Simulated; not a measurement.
# Te4Sn4, r2SCAN: a self-consistent calculation at fixed positions

Program: an electronic-structure code (development build), plane waves with its own PAW datasets. The cell is strained, with displaced atoms. It was generated, and needn't be a real material.

## Input

Lengths are in Å, energies in eV and positions fractional. Keys for the starting density, mixing and convergence are left out.

```yaml
crystal:
  lattice:
    - [-3.126579, 6.254687, 3.115244]
    - [3.172227, -3.141295, 6.304038]
    - [3.122527, 3.118573, 0.013489]
  atoms:
    - { symbol: Te, position: [0.208509, 0.363813, 0.942822] }
    - { symbol: Te, position: [0.213516, 0.89099, 0.37583] }
    - { symbol: Te, position: [0.754931, 0.136422, 0.555848] }
    - { symbol: Te, position: [0.779436, 0.624104, 0.166047] }
    - { symbol: Sn, position: [0.104416, 0.985353, 0.853581] }
    - { symbol: Sn, position: [0.070956, 0.499599, 0.525787] }
    - { symbol: Sn, position: [0.444926, 0.76538, 0.75917] }
    - { symbol: Sn, position: [0.492062, 0.223741, 0.317111] }
kpoints:
  mp_grid: { grid: [3, 3, 4], shift: [0.5, 0.5, 0.0] }
magnetization:
  spin_polarized: false
scf:
  occupations: { method: fermi_dirac }
  lower_state_search: "off"
hamiltonian:
  pseudopotentials: { kind: paw }
  xc: r2scan
basis:
  ecutwfc: 500
```

## Result

- Free energy: -52129.4843 eV per cell, -6516.1855 eV per atom (its zero depends on the PAW datasets)
- Energy extrapolated to zero smearing: -52129.4582 eV per cell
- Valence electrons: 120
- k-points at the start of the run: 19
- Spin: not polarised

Electrons near each atom are the smooth valence density's integral over a sphere (radii in Å: Te 1.40, Sn 1.40). The spheres may overlap, only waves up to 11 Å⁻¹ are summed, and the values aren't ionic charges.

| Atom | Electrons |
|---|---|
| Te 1 | 14.23 |
| Te 2 | 14.57 |
| Te 3 | 14.09 |
| Te 4 | 14.00 |
| Sn 5 | 12.63 |
| Sn 6 | 12.23 |
| Sn 7 | 12.05 |
| Sn 8 | 12.13 |

Long-wave Fourier components of the smooth valence density, as its integral over the cell times exp(-iG·r), in electrons:

| h k l | d, Å | Re | Im |
|---|---|---|---|
| 0 1 0 | 7.603 | 4.05 | -1.32 |
| 1 0 0 | 7.211 | 7.02 | -16.9 |
| 1 -1 0 | 5.767 | -8.94 | -6.94 |
| 1 1 0 | 4.823 | -2.27 | -2.38 |
| 1 0 1 | 4.223 | 11.8 | -2.17 |
| 0 0 1 | 4.217 | -9.89 | 0.30 |
| 0 2 0 | 3.801 | -0.21 | 0.26 |
| 0 1 1 | 3.781 | -10.4 | 10.2 |
| 1 -1 1 | 3.766 | -0.40 | -1.13 |
| 1 -2 0 | 3.639 | -10.5 | -13.7 |
| 1 1 1 | 3.622 | -6.87 | -1.42 |
| 2 0 0 | 3.606 | -15.4 | -15.0 |
| 0 1 -1 | 3.601 | -7.61 | -2.27 |
| 2 -1 0 | 3.507 | 4.81 | -3.64 |

This state isn't known to be the ground state.
